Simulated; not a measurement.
# Ba2Co2S4, PBE: a self-consistent calculation at fixed positions

Program: an electronic-structure code (development build), plane waves with its own PAW datasets. The cell is strained, with displaced atoms. It was generated, and needn't be a real material.

## Input

Lengths are in Å, energies in eV and positions fractional. Keys for the starting density, mixing and convergence are left out.

```yaml
crystal:
  lattice:
    - [3.342642, 3.348347, -0.013096]
    - [3.335356, -3.341118, -0.017109]
    - [0.041925, -0.005526, -9.144799]
  atoms:
    - { symbol: Ba, position: [0.263308, 0.722708, 0.794448] }
    - { symbol: Ba, position: [0.735227, 0.292433, 0.190097] }
    - { symbol: Co, position: [0.278629, 0.765386, 0.410532] }
    - { symbol: Co, position: [0.720798, 0.259718, 0.587831] }
    - { symbol: S, position: [0.254166, 0.762012, 0.136236] }
    - { symbol: S, position: [0.760931, 0.251993, 0.821873] }
    - { symbol: S, position: [0.742434, 0.717798, 0.52567] }
    - { symbol: S, position: [0.316657, 0.240439, 0.487371] }
kpoints:
  mp_grid: { grid: [4, 4, 2], shift: [0.0, 0.0, 0.0] }
magnetization:
  spin_polarized: false
scf:
  occupations: { method: fermi_dirac }
  lower_state_search: "off"
hamiltonian:
  pseudopotentials: { kind: paw }
  xc: pbe
basis:
  ecutwfc: 420
```

## Result

- Free energy: -25767.4523 eV per cell, -3220.9315 eV per atom (its zero depends on the PAW datasets)
- Energy extrapolated to zero smearing: -25767.3182 eV per cell
- Valence electrons: 78
- k-points at the start of the run: 20
- Spin: not polarised

Electrons near each atom are the smooth valence density's integral over a sphere (radii in Å: Ba 1.40, Co 1.39, S 1.32). The spheres may overlap, only waves up to 11 Å⁻¹ are summed, and the values aren't ionic charges.

| Atom | Electrons |
|---|---|
| Ba 1 | 7.32 |
| Ba 2 | 7.31 |
| Co 3 | 16.31 |
| Co 4 | 16.91 |
| S 5 | 5.26 |
| S 6 | 5.37 |
| S 7 | 5.29 |
| S 8 | 5.38 |

Long-wave Fourier components of the smooth valence density, as its integral over the cell times exp(-iG·r), in electrons:

| h k l | d, Å | Re | Im |
|---|---|---|---|
| 0 0 1 | 9.145 | -27.0 | 1.38 |
| 1 0 0 | 4.731 | -8.27 | 0.29 |
| 0 1 0 | 4.721 | -2.47 | 0.06 |
| 0 0 2 | 4.572 | 8.52 | -2.36 |
| 1 0 1 | 4.212 | -6.38 | -0.31 |
| 0 1 1 | 4.207 | 10.4 | -0.52 |
| 1 0 -1 | 4.192 | 18.3 | -1.24 |
| 0 1 -1 | 4.182 | -11.4 | 1.86 |
| 1 -1 0 | 3.345 | -34.3 | -4.46 |
| 1 1 0 | 3.339 | 34.3 | -2.61 |
| 1 0 2 | 3.297 | 20.8 | -0.46 |
| 0 1 2 | 3.296 | -20.1 | 2.75 |
| 1 0 -2 | 3.279 | -26.7 | -0.86 |
| 0 1 -2 | 3.272 | 22.3 | -1.65 |

This state isn't known to be the ground state.
